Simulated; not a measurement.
# Pb2Tl4NiZrS8, a composed functional: a self-consistent calculation at fixed positions

Program: an electronic-structure code (development build), plane waves with its own PAW datasets. The cell is a crystal's, with a point defect. It was generated, and needn't be a real material.

## Input

Lengths are in Å, energies in eV and positions fractional. Keys for the starting density, mixing and convergence are left out.

```yaml
crystal:
  lattice:
    - [-0.096636, 8.051241, -0.009487]
    - [7.809845, -4.116532, -0.370771]
    - [2.528123, -0.018613, -6.562185]
  atoms:
    - { symbol: Pb, position: [0.627202, 0.014961, 0.743591] }
    - { symbol: Pb, position: [0.395653, 0.018746, 0.229891] }
    - { symbol: Tl, position: [0.615824, 0.495739, 0.74657] }
    - { symbol: Tl, position: [0.106259, 0.488862, 0.722208] }
    - { symbol: Tl, position: [0.364166, 0.49537, 0.19144] }
    - { symbol: Tl, position: [0.855889, 0.494622, 0.260999] }
    - { symbol: Ni, position: [0.10416, 0.008411, 0.739174] }
    - { symbol: Zr, position: [0.870927, 0.987277, 0.248179] }
    - { symbol: S, position: [0.180362, 0.194261, 0.999979] }
    - { symbol: S, position: [0.012597, 0.810515, 0.47579] }
    - { symbol: S, position: [0.775249, 0.784488, 0.02623] }
    - { symbol: S, position: [0.998114, 0.193892, 0.496702] }
    - { symbol: S, position: [0.414128, 0.196875, 0.567042] }
    - { symbol: S, position: [0.250193, 0.783054, 0.962167] }
    - { symbol: S, position: [0.570869, 0.785888, 0.482108] }
    - { symbol: S, position: [0.763351, 0.205018, 0.043792] }
kpoints:
  mp_grid: { grid: [3, 3, 3], shift: [0.5, 0.5, 0.0] }
magnetization:
  spin_polarized: false
scf:
  occupations: { method: fermi_dirac }
  lower_state_search: "off"
hamiltonian:
  pseudopotentials: { kind: paw }
  xc: { exchange: slater, correlation: pbe }
basis:
  ecutwfc: 420
```

## Result

- Free energy: -83817.4266 eV per cell, -5238.5892 eV per atom (its zero depends on the PAW datasets)
- Energy extrapolated to zero smearing: -83817.2834 eV per cell
- Valence electrons: 158
- k-points at the start of the run: 14
- Spin: not polarised

Electrons near each atom are the smooth valence density's integral over a sphere (radii in Å: Pb 1.40, Tl 1.40, Ni 1.38, Zr 1.40, S 1.32). The spheres may overlap, only waves up to 11 Å⁻¹ are summed, and the values aren't ionic charges.

| Atom | Electrons |
|---|---|
| Pb 1 | 11.87 |
| Pb 2 | 11.86 |
| Tl 3 | 11.16 |
| Tl 4 | 11.14 |
| Tl 5 | 11.12 |
| Tl 6 | 11.12 |
| Ni 7 | 17.27 |
| Zr 8 | 10.20 |
| S 9 | 5.19 |
| S 10 | 5.16 |
| S 11 | 5.13 |
| S 12 | 5.13 |
| S 13 | 5.09 |
| S 14 | 5.02 |
| S 15 | 5.26 |
| S 16 | 5.26 |

Long-wave Fourier components of the smooth valence density, as its integral over the cell times exp(-iG·r), in electrons:

| h k l | d, Å | Re | Im |
|---|---|---|---|
| 0 1 0 | 7.106 | 18.1 | -4.01 |
| 1 -1 0 | 7.075 | 9.83 | -2.38 |
| 1 0 0 | 6.935 | 7.07 | -1.11 |
| 0 0 1 | 6.432 | 1.14 | 7.08 |
| 0 1 1 | 6.168 | 1.08 | 6.04 |
| 1 -1 -1 | 5.310 | -3.97 | -2.74 |
| 1 0 1 | 5.273 | 2.35 | 3.51 |
| 1 -1 1 | 4.351 | 1.20 | 8.06 |
| 1 0 -1 | 4.305 | -9.85 | -7.67 |
| 1 -2 -1 | 4.204 | -6.10 | -7.59 |
| 1 1 1 | 4.128 | 8.52 | 9.06 |
| 1 -2 0 | 4.125 | 4.77 | -4.97 |
| 1 1 0 | 4.042 | 1.08 | -4.32 |
| 0 1 -1 | 4.027 | -4.40 | -7.07 |

This state isn't known to be the ground state.
